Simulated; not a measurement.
# Pd12Gd, r2SCAN: a self-consistent calculation at fixed positions

Program: an electronic-structure code (development build), plane waves with its own PAW datasets. The system is an isolated atom, molecule or cluster in a periodic box.

## Input

Lengths are in Å, energies in eV and positions fractional. Keys for the starting density, mixing and convergence are left out.

```yaml
crystal:
  lattice:
    - [10.988011, 0.0, 0.0]
    - [0.0, 10.988011, 0.0]
    - [0.0, 0.0, 10.988011]
  atoms:
    - { symbol: Pd, position: [0.321785591, 0.321785591, 0.5] }
    - { symbol: Pd, position: [0.321785591, 0.5, 0.321785591] }
    - { symbol: Pd, position: [0.321785591, 0.5, 0.678214409] }
    - { symbol: Pd, position: [0.321785591, 0.678214409, 0.5] }
    - { symbol: Pd, position: [0.5, 0.321785591, 0.321785591] }
    - { symbol: Pd, position: [0.5, 0.321785591, 0.678214409] }
    - { symbol: Pd, position: [0.678214409, 0.321785591, 0.5] }
    - { symbol: Pd, position: [0.5, 0.678214409, 0.321785591] }
    - { symbol: Pd, position: [0.678214409, 0.5, 0.321785591] }
    - { symbol: Gd, position: [0.5, 0.5, 0.5] }
    - { symbol: Pd, position: [0.5, 0.678214409, 0.678214409] }
    - { symbol: Pd, position: [0.678214409, 0.5, 0.678214409] }
    - { symbol: Pd, position: [0.678214409, 0.678214409, 0.5] }
kpoints:
  mp_grid: { grid: [1, 1, 1], shift: [0.0, 0.0, 0.0] }
magnetization:
  spin_polarized: false
scf:
  occupations: { method: fermi_dirac }
hamiltonian:
  pseudopotentials: { kind: paw }
  xc: r2scan
basis:
  ecutwfc: 500
```

## Result

- Free energy: -93149.1982 eV per cell, -7165.3229 eV per atom (its zero depends on the PAW datasets)
- Energy extrapolated to zero smearing: -93148.8451 eV per cell
- Valence electrons: 234
- k-points at the start of the run: 1 (the crystal's symmetry wasn't imposed)
- Spin: not polarised

Electrons near each atom are the smooth valence density's integral over a sphere (radii in Å: Pd 1.40, Gd 1.40). The spheres may overlap, only waves up to 11 Å⁻¹ are summed, and the values aren't ionic charges.

| Atom | Electrons |
|---|---|
| Pd 1 | 17.14 |
| Pd 2 | 17.14 |
| Pd 3 | 17.14 |
| Pd 4 | 17.14 |
| Pd 5 | 17.14 |
| Pd 6 | 17.14 |
| Pd 7 | 17.14 |
| Pd 8 | 17.14 |
| Pd 9 | 17.14 |
| Gd 10 | 16.15 |
| Pd 11 | 17.14 |
| Pd 12 | 17.14 |
| Pd 13 | 17.14 |

Long-wave Fourier components of the smooth valence density, as its integral over the cell times exp(-iG·r), in electrons:

| h k l | d, Å | Re | Im |
|---|---|---|---|
| 0 0 1 | 10.988 | -147 | 0.00 |
| 0 1 0 | 10.988 | -147 | 0.00 |
| 1 0 0 | 10.988 | -147 | 0.00 |
| 0 1 1 | 7.770 | 87.7 | 0.00 |
| 0 1 -1 | 7.770 | 87.7 | 0.00 |
| 1 0 1 | 7.770 | 87.7 | 0.00 |
| 1 0 -1 | 7.770 | 87.7 | 0.00 |
| 1 1 0 | 7.770 | 87.7 | 0.00 |
| 1 -1 0 | 7.770 | 87.7 | 0.00 |
| 1 1 1 | 6.344 | -52.6 | 0.00 |
| 1 1 -1 | 6.344 | -52.6 | 0.00 |
| 1 -1 1 | 6.344 | -52.6 | 0.00 |
| 1 -1 -1 | 6.344 | -52.6 | 0.00 |
| 0 0 2 | 5.494 | 0.27 | 0.00 |

This state isn't known to be the ground state.
